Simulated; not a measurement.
# Ni2Ge2Ca, r2SCAN: a self-consistent calculation at fixed positions

Program: an electronic-structure code (development build), plane waves with its own PAW datasets. The cell is a known structure type with other elements put in, at an estimated volume. It was generated, and needn't be a real material.

## Input

Lengths are in Å, energies in eV and positions fractional. Keys for the starting density, mixing and convergence are left out.

```yaml
crystal:
  lattice:
    - [0.0, 4.091893, 0.0]
    - [4.091893, 0.0, 0.0]
    - [2.045946, 2.045946, -4.963229]
  atoms:
    - { symbol: Ni, position: [0.25, 0.75, 0.5] }
    - { symbol: Ni, position: [0.75, 0.25, 0.5] }
    - { symbol: Ge, position: [0.3711, 0.3711, 0.2578] }
    - { symbol: Ge, position: [0.6289, 0.6289, 0.7422] }
    - { symbol: Ca, position: [0.0, 0.0, 0.0] }
kpoints:
  mp_grid: { grid: [5, 5, 4], shift: [0.0, 0.0, 0.0] }
magnetization:
  spin_polarized: false
scf:
  occupations: { method: fermi_dirac, width: 0.0276 }
  lower_state_search: "off"
hamiltonian:
  pseudopotentials: { kind: paw }
  xc: r2scan
basis:
  ecutwfc: 500
```

## Result

- Free energy: -22120.8401 eV per cell, -4424.1680 eV per atom (its zero depends on the PAW datasets)
- Energy extrapolated to zero smearing: -22120.8361 eV per cell
- Valence electrons: 74
- k-points at the start of the run: 33
- Spin: not polarised

Electrons near each atom are the smooth valence density's integral over a sphere (radii in Å: Ni 1.38, Ge 1.40, Ca 1.40). The spheres may overlap, only waves up to 11 Å⁻¹ are summed, and the values aren't ionic charges.

| Atom | Electrons |
|---|---|
| Ni 1 | 17.81 |
| Ni 2 | 17.81 |
| Ge 3 | 13.29 |
| Ge 4 | 13.29 |
| Ca 5 | 8.54 |

Long-wave Fourier components of the smooth valence density, as its integral over the cell times exp(-iG·r), in electrons:

| h k l | d, Å | Re | Im |
|---|---|---|---|
| 0 0 1 | 4.963 | -25.7 | 0.00 |
| 0 1 0 | 3.783 | -8.37 | 0.00 |
| 0 1 1 | 3.783 | -8.37 | 0.00 |
| 1 0 0 | 3.783 | -8.37 | 0.00 |
| 1 0 1 | 3.783 | -8.37 | 0.00 |
| 1 1 1 | 2.893 | -2.48 | 0.00 |
| 1 -1 0 | 2.893 | -2.48 | 0.00 |
| 0 1 2 | 2.573 | 18.2 | 0.00 |
| 0 1 -1 | 2.573 | 18.2 | 0.00 |
| 1 0 2 | 2.573 | 18.2 | 0.00 |
| 1 0 -1 | 2.573 | 18.2 | 0.00 |
| 1 1 2 | 2.500 | 28.5 | 0.00 |
| 1 1 0 | 2.500 | 28.5 | 0.00 |
| 1 -1 1 | 2.500 | 28.5 | 0.00 |

This state isn't known to be the ground state.
